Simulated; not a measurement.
# HfLi2F6, a composed functional: a self-consistent calculation at fixed positions

Program: an electronic-structure code (development build), plane waves with its own PAW datasets. The cell is strained, with displaced atoms. It was generated, and needn't be a real material.

## Input

Lengths are in Å, energies in eV and positions fractional. Keys for the starting density, mixing and convergence are left out.

```yaml
crystal:
  lattice:
    - [2.458559, 4.274606, -0.0258]
    - [-2.495427, 4.295892, -0.041979]
    - [0.015106, -0.036537, 4.589942]
  atoms:
    - { symbol: Hf, position: [0.993046, 0.000443, 0.994665] }
    - { symbol: Li, position: [0.326078, 0.372696, 0.491618] }
    - { symbol: Li, position: [0.6577, 0.653458, 0.492463] }
    - { symbol: F, position: [0.039249, 0.301624, 0.259202] }
    - { symbol: F, position: [0.684306, 0.01177, 0.273894] }
    - { symbol: F, position: [0.343875, 0.656034, 0.262533] }
    - { symbol: F, position: [0.671313, 0.318329, 0.759912] }
    - { symbol: F, position: [0.349747, 0.991946, 0.719729] }
    - { symbol: F, position: [0.994859, 0.686353, 0.763027] }
kpoints:
  mp_grid: { grid: [4, 4, 4], shift: [0.5, 0.0, 0.5] }
magnetization:
  spin_polarized: false
scf:
  occupations: { method: fermi_dirac, width: 0.1317 }
  lower_state_search: "off"
hamiltonian:
  pseudopotentials: { kind: paw }
  xc: { exchange: { slater: 0.69, b88: 0.31 }, correlation: lyp }
basis:
  ecutwfc: 420
```

## Result

- Free energy: -20670.0164 eV per cell, -2296.6685 eV per atom (its zero depends on the PAW datasets)
- Energy extrapolated to zero smearing: -20670.0164 eV per cell
- Valence electrons: 74
- k-points at the start of the run: 32
- Spin: not polarised

Electrons near each atom are the smooth valence density's integral over a sphere (radii in Å: Hf 1.40, Li 1.40, F 0.96). The spheres may overlap, only waves up to 11 Å⁻¹ are summed, and the values aren't ionic charges.

| Atom | Electrons |
|---|---|
| Hf 1 | 24.66 |
| Li 2 | 3.91 |
| Li 3 | 3.62 |
| F 4 | 6.73 |
| F 5 | 6.73 |
| F 6 | 6.73 |
| F 7 | 6.76 |
| F 8 | 6.69 |
| F 9 | 6.78 |

Long-wave Fourier components of the smooth valence density, as its integral over the cell times exp(-iG·r), in electrons:

| h k l | d, Å | Re | Im |
|---|---|---|---|
| 0 0 1 | 4.589 | 14.5 | 0.39 |
| 0 1 0 | 4.305 | 19.9 | -0.64 |
| 1 1 0 | 4.285 | 20.0 | 2.33 |
| 1 0 0 | 4.273 | 18.0 | 0.36 |
| 0 1 -1 | 3.161 | 19.7 | -1.35 |
| 1 1 -1 | 3.157 | 20.1 | 1.37 |
| 1 0 -1 | 3.131 | 22.4 | 1.49 |
| 1 0 1 | 3.124 | 19.2 | 2.03 |
| 0 1 1 | 3.119 | 16.8 | 0.93 |
| 1 1 1 | 3.107 | 19.3 | 1.66 |
| 1 2 0 | 2.484 | 3.83 | 0.41 |
| 1 -1 0 | 2.477 | 6.21 | 2.62 |
| 2 1 0 | 2.466 | 2.12 | 3.67 |
| 0 0 2 | 2.295 | -9.32 | 3.50 |

This state isn't known to be the ground state.
